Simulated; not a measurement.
# LiCl, PBE: a self-consistent calculation at fixed positions

Program: an electronic-structure code (development build), plane waves with its own PAW datasets. The cell is a known structure type with other elements put in, at an estimated volume. It was generated, and needn't be a real material.

## Input

Lengths are in Å, energies in eV and positions fractional. Keys for the starting density, mixing and convergence are left out.

```yaml
crystal:
  lattice:
    - [0.0, 2.655796, 2.655796]
    - [2.655796, 0.0, 2.655796]
    - [2.655796, 2.655796, 0.0]
  atoms:
    - { symbol: Li, position: [0.0, 0.0, 0.0] }
    - { symbol: Cl, position: [0.5, 0.5, 0.5] }
kpoints:
  mp_grid: { grid: [6, 6, 6], shift: [0.0, 0.0, 0.0] }
magnetization:
  spin_polarized: false
scf:
  occupations: { method: fermi_dirac, width: 0.1357 }
  lower_state_search: "off"
hamiltonian:
  pseudopotentials: { kind: paw }
  xc: pbe
basis:
  ecutwfc: 420
```

## Result

- Free energy: -1287.8068 eV per cell, -643.9034 eV per atom (its zero depends on the PAW datasets)
- Energy extrapolated to zero smearing: -1287.8068 eV per cell
- Valence electrons: 10
- k-points at the start of the run: 16
- Spin: not polarised

Electrons near each atom are the smooth valence density's integral over a sphere (radii in Å: Li 1.40, Cl 1.28). The spheres may overlap, only waves up to 11 Å⁻¹ are summed, and the values aren't ionic charges.

| Atom | Electrons |
|---|---|
| Li 1 | 2.50 |
| Cl 2 | 6.24 |

Long-wave Fourier components of the smooth valence density, as its integral over the cell times exp(-iG·r), in electrons:

| h k l | d, Å | Re | Im |
|---|---|---|---|
| 0 1 0 | 3.067 | -1.83 | 0.00 |
| 1 0 0 | 3.067 | -1.83 | 0.00 |
| 1 1 1 | 3.067 | -1.83 | 0.00 |
| 0 0 1 | 3.067 | -1.83 | 0.00 |
| 0 1 1 | 2.656 | 4.60 | 0.00 |
| 1 0 1 | 2.656 | 4.60 | 0.00 |
| 1 1 0 | 2.656 | 4.60 | 0.00 |
| 1 -1 0 | 1.878 | 2.51 | 0.00 |
| 1 2 1 | 1.878 | 2.51 | 0.00 |
| 2 1 1 | 1.878 | 2.51 | 0.00 |
| 0 1 -1 | 1.878 | 2.51 | 0.00 |
| 1 0 -1 | 1.878 | 2.51 | 0.00 |
| 1 1 2 | 1.878 | 2.51 | 0.00 |
| 0 2 1 | 1.601 | 0.88 | 0.00 |

This state isn't known to be the ground state.
